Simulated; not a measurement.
# Au3LuSi, r2SCAN: a self-consistent calculation at fixed positions

Program: an electronic-structure code (development build), plane waves with its own PAW datasets. The cell is a known structure type with other elements put in, then strained and with its atoms displaced. It was generated, and needn't be a real material.

## Input

Lengths are in Å, energies in eV and positions fractional. Keys for the starting density, mixing and convergence are left out.

```yaml
crystal:
  lattice:
    - [4.346317, 0.005684, -0.000421]
    - [0.005684, 4.354377, 0.001279]
    - [-0.000421, 0.001279, 4.357999]
  atoms:
    - { symbol: Au, position: [0.997504, 0.507649, 0.500793] }
    - { symbol: Au, position: [0.515812, 0.993754, 0.490429] }
    - { symbol: Au, position: [0.49077, 0.522234, 0.004678] }
    - { symbol: Lu, position: [0.029626, 0.974326, 0.985102] }
    - { symbol: Si, position: [0.495551, 0.525359, 0.522019] }
kpoints:
  mp_grid: { grid: [4, 4, 4], shift: [0.5, 0.5, 0.0] }
magnetization:
  spin_polarized: false
scf:
  occupations: { method: cold, width: 0.0392 }
  lower_state_search: "off"
hamiltonian:
  pseudopotentials: { kind: paw }
  xc: r2scan
basis:
  ecutwfc: 500
```

## Result

- Free energy: -54871.0542 eV per cell, -10974.2108 eV per atom (its zero depends on the PAW datasets)
- Energy extrapolated to zero smearing: -54871.0541 eV per cell
- Valence electrons: 86
- k-points at the start of the run: 32
- Spin: not polarised

Electrons near each atom are the smooth valence density's integral over a sphere (radii in Å: Au 1.40, Lu 1.40, Si 1.40). The spheres may overlap, only waves up to 11 Å⁻¹ are summed, and the values aren't ionic charges.

| Atom | Electrons |
|---|---|
| Au 1 | 18.41 |
| Au 2 | 18.42 |
| Au 3 | 18.44 |
| Lu 4 | 22.85 |
| Si 5 | 6.03 |

Long-wave Fourier components of the smooth valence density, as its integral over the cell times exp(-iG·r), in electrons:

| h k l | d, Å | Re | Im |
|---|---|---|---|
| 0 0 1 | 4.358 | 3.18 | 0.98 |
| 0 1 0 | 4.354 | 3.13 | 7.05 |
| 1 0 0 | 4.346 | 2.96 | -3.01 |
| 0 1 1 | 3.081 | 6.14 | 4.20 |
| 1 1 0 | 3.080 | 6.52 | -0.47 |
| 0 1 -1 | 3.079 | 6.59 | 2.24 |
| 1 0 -1 | 3.078 | 5.75 | -7.79 |
| 1 0 1 | 3.077 | 6.47 | -2.72 |
| 1 -1 0 | 3.072 | 5.38 | -2.44 |
| 1 1 1 | 2.516 | 43.9 | -0.17 |
| 1 1 -1 | 2.515 | 43.8 | -3.74 |
| 1 -1 -1 | 2.512 | 42.0 | -5.81 |
| 1 -1 1 | 2.510 | 43.2 | -2.42 |
| 0 0 2 | 2.179 | 37.7 | 2.91 |

This state isn't known to be the ground state.
